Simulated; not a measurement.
# CuO6SeBa2, PBE: a self-consistent calculation at fixed positions

Program: an electronic-structure code (development build), plane waves with its own PAW datasets. The cell is a known structure type with other elements put in, then strained and with its atoms displaced. It was generated, and needn't be a real material.

## Input

Lengths are in Å, energies in eV and positions fractional. Keys for the starting density, mixing and convergence are left out.

```yaml
crystal:
  lattice:
    - [0.018404, 5.395361, 0.009414]
    - [5.384553, 0.018404, 0.026913]
    - [2.680675, 2.699605, -4.15377]
  atoms:
    - { symbol: Cu, position: [0.999003, 0.007762, 0.999157] }
    - { symbol: O, position: [0.261911, 0.274823, 0.987339] }
    - { symbol: O, position: [0.256538, 0.768295, 0.022898] }
    - { symbol: O, position: [0.740809, 0.728326, 0.023575] }
    - { symbol: O, position: [0.744845, 0.278709, 0.982732] }
    - { symbol: Se, position: [0.483838, 0.494724, 0.971719] }
    - { symbol: O, position: [0.273426, 0.244709, 0.471007] }
    - { symbol: O, position: [0.701322, 0.673796, 0.585209] }
    - { symbol: Ba, position: [0.78658, 0.292419, 0.507465] }
    - { symbol: Ba, position: [0.257757, 0.770159, 0.474774] }
kpoints:
  mp_grid: { grid: [4, 4, 4], shift: [0.0, 0.5, 0.5] }
magnetization:
  spin_polarized: true
  magnetic_field: -92.79
scf:
  occupations: { method: fermi_dirac }
hamiltonian:
  pseudopotentials: { kind: paw }
  xc: pbe
basis:
  ecutwfc: 420
```

## Result

- Free energy: -27395.5684 eV per cell, -2739.5568 eV per atom (its zero depends on the PAW datasets)
- Energy extrapolated to zero smearing: -27395.5157 eV per cell
- Valence electrons: 91
- k-points at the start of the run: 32
- Spin: collinear
- Total spin moment of the cell: about -0.3 μB

Electrons near each atom are the smooth valence density's integral over a sphere (radii in Å: Cu 1.40, O 0.95, Se 1.40, Ba 1.40). The spheres may overlap, only waves up to 11 Å⁻¹ are summed, and the values aren't ionic charges. The spin moments are the program's own, from other spheres that don't overlap.

| Atom | Electrons | Spin moment, μB |
|---|---|---|
| Cu 1 | 19.02 | -0.18 |
| O 2 | 5.92 | 0.00 |
| O 3 | 5.69 | -0.02 |
| O 4 | 5.61 | -0.06 |
| O 5 | 5.75 | -0.02 |
| Se 6 | 17.60 | 0.00 |
| O 7 | 5.62 | -0.05 |
| O 8 | 5.95 | -0.01 |
| Ba 9 | 7.60 | 0.00 |
| Ba 10 | 7.48 | 0.00 |

Long-wave Fourier components of the smooth valence density, as its integral over the cell times exp(-iG·r), in electrons:

| h k l | d, Å | Re | Im |
|---|---|---|---|
| 0 1 0 | 4.545 | -1.37 | -1.65 |
| 1 0 0 | 4.538 | 1.31 | -1.50 |
| 1 0 1 | 4.524 | -0.75 | -2.85 |
| 0 1 1 | 4.504 | 5.18 | -3.80 |
| 0 0 1 | 4.172 | 28.5 | 2.83 |
| 1 1 1 | 3.824 | 27.6 | 6.22 |
| 1 -1 0 | 3.798 | 27.7 | -2.10 |
| 1 1 0 | 2.832 | 22.6 | -4.94 |
| 1 -1 1 | 2.815 | 22.3 | 5.45 |
| 1 1 2 | 2.806 | 19.7 | 2.42 |
| 1 -1 -1 | 2.802 | 22.0 | -1.48 |
| 2 0 1 | 2.698 | 19.9 | 3.28 |
| 0 2 1 | 2.692 | 20.0 | 5.12 |
| 0 1 -1 | 2.481 | 4.47 | 2.53 |

This state isn't known to be the ground state.
